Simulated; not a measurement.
# H4V2, a composed functional: a self-consistent calculation at fixed positions

Program: an electronic-structure code (development build), plane waves with its own PAW datasets. The cell is a known structure type with other elements put in, at an estimated volume. It was generated, and needn't be a real material.

## Input

Lengths are in Å, energies in eV and positions fractional. Keys for the starting density, mixing and convergence are left out.

```yaml
crystal:
  lattice:
    - [1.989357, 1.989357, 3.978714]
    - [-1.989357, 1.989357, 0.0]
    - [1.989357, 1.989357, 0.0]
  atoms:
    - { symbol: H, position: [0.25, 0.0, 0.25] }
    - { symbol: H, position: [0.75, 0.5, 0.25] }
    - { symbol: H, position: [0.25, 0.5, 0.75] }
    - { symbol: H, position: [0.75, 0.0, 0.75] }
    - { symbol: V, position: [0.0, 0.0, 0.0], spin: 2.0 }
    - { symbol: V, position: [0.5, 0.5, 0.0], spin: -2.0 }
kpoints:
  mp_grid: { grid: [5, 6, 8], shift: [0.5, 0.0, 0.5] }
magnetization:
  spin_polarized: true
scf:
  occupations: { method: fermi_dirac }
hamiltonian:
  pseudopotentials: { kind: paw }
  xc: { exchange: r2scan, correlation: pbe }
basis:
  ecutwfc: 500
```

## Result

- Free energy: -5898.7760 eV per cell, -983.1293 eV per atom (its zero depends on the PAW datasets)
- Energy extrapolated to zero smearing: -5898.7331 eV per cell
- Valence electrons: 30
- k-points at the start of the run: 80
- Spin: collinear
- Total spin moment of the cell: about 0.0 μB

Electrons near each atom are the smooth valence density's integral over a sphere (radii in Å: H 0.66, V 1.40). The spheres may overlap, only waves up to 11 Å⁻¹ are summed, and the values aren't ionic charges. The spin moments are the program's own, from other spheres that don't overlap.

| Atom | Electrons | Spin moment, μB |
|---|---|---|
| H 1 | 0.87 | 0.00 |
| H 2 | 0.87 | 0.00 |
| H 3 | 0.87 | 0.00 |
| H 4 | 0.87 | 0.00 |
| V 5 | 13.23 | 0.47 |
| V 6 | 13.23 | -0.47 |

Long-wave Fourier components of the smooth valence density, as its integral over the cell times exp(-iG·r), in electrons:

| h k l | d, Å | Re | Im |
|---|---|---|---|
| 0 0 1 | 2.297 | 13.3 | 0.00 |
| 1 1 0 | 2.297 | 13.3 | 0.00 |
| 1 -1 0 | 2.297 | 13.3 | 0.00 |
| 2 0 1 | 2.297 | 13.3 | 0.00 |
| 1 1 1 | 1.989 | 9.43 | 0.00 |
| 1 -1 1 | 1.989 | 9.43 | 0.00 |
| 2 0 0 | 1.989 | 9.43 | 0.00 |
| 0 2 0 | 1.407 | 7.65 | 0.00 |
| 1 1 -1 | 1.407 | 7.67 | 0.00 |
| 1 -1 -1 | 1.407 | 7.67 | 0.00 |
| 2 0 2 | 1.407 | 7.65 | 0.00 |
| 3 1 1 | 1.407 | 7.67 | 0.00 |
| 3 -1 1 | 1.407 | 7.67 | 0.00 |
| 0 2 1 | 1.200 | 4.47 | 0.00 |

This state isn't known to be the ground state.
